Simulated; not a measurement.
# BeAu, a composed functional: a self-consistent calculation at fixed positions

Program: an electronic-structure code (development build), plane waves with its own PAW datasets. The cell is a known structure type with other elements put in, then strained and with its atoms displaced. It was generated, and needn't be a real material.

## Input

Lengths are in Å, energies in eV and positions fractional. Keys for the starting density, mixing and convergence are left out.

```yaml
crystal:
  lattice:
    - [2.894091, 0.046017, -0.034355]
    - [0.046017, 2.923155, 0.024419]
    - [-0.034355, 0.024419, 2.83634]
  atoms:
    - { symbol: Be, position: [0.968979, 0.995334, 0.005174] }
    - { symbol: Au, position: [0.490284, 0.499287, 0.508759] }
kpoints:
  mp_grid: { grid: [4, 4, 4], shift: [0, 0, 0] }
magnetization:
  spin_polarized: false
scf:
  occupations: { method: fermi_dirac, width: 0.0107 }
hamiltonian:
  pseudopotentials: { kind: paw }
  xc: { preset: r2scan0, exx: 0.293 }
basis:
  ecutwfc: 500
```

## Result

The hybrid ran on the mesh above. Its free energy and density were then corrected to a 6×6×6 mesh, by adding the change that an r2SCAN run showed between the two meshes.

- Free energy: -13253.6058 eV per cell, -6626.8029 eV per atom (its zero depends on the PAW datasets)
- Valence electrons: 21
- k-points at the start of the run: 36
- Spin: not polarised

Electrons near each atom are the smooth valence density's integral over a sphere (radii in Å: Be 1.31, Au 1.40). The spheres may overlap, only waves up to 11 Å⁻¹ are summed, and the values aren't ionic charges.

| Atom | Electrons |
|---|---|
| Be 1 | 2.11 |
| Au 2 | 18.20 |

Long-wave Fourier components of the smooth valence density, as its integral over the cell times exp(-iG·r), in electrons:

| h k l | d, Å | Re | Im |
|---|---|---|---|
| 0 1 0 | 2.922 | -11.0 | -0.03 |
| 1 0 0 | 2.892 | -10.9 | -0.58 |
| 0 0 1 | 2.835 | -10.7 | 0.60 |
| 1 1 0 | 2.089 | 7.57 | 0.51 |
| 0 1 1 | 2.053 | 7.35 | -0.37 |
| 1 0 -1 | 2.050 | 7.29 | 0.86 |
| 1 -1 0 | 2.023 | 7.16 | 0.41 |
| 0 1 -1 | 2.017 | 7.12 | 0.42 |
| 1 0 1 | 2.001 | 7.03 | 0.05 |
| 1 1 -1 | 1.686 | -5.06 | -0.62 |
| 1 1 1 | 1.678 | -5.05 | -0.06 |
| 1 -1 -1 | 1.670 | -4.97 | -0.56 |
| 1 -1 1 | 1.625 | -4.71 | -0.02 |
| 0 2 0 | 1.461 | 3.43 | 0.03 |

This state isn't known to be the ground state.
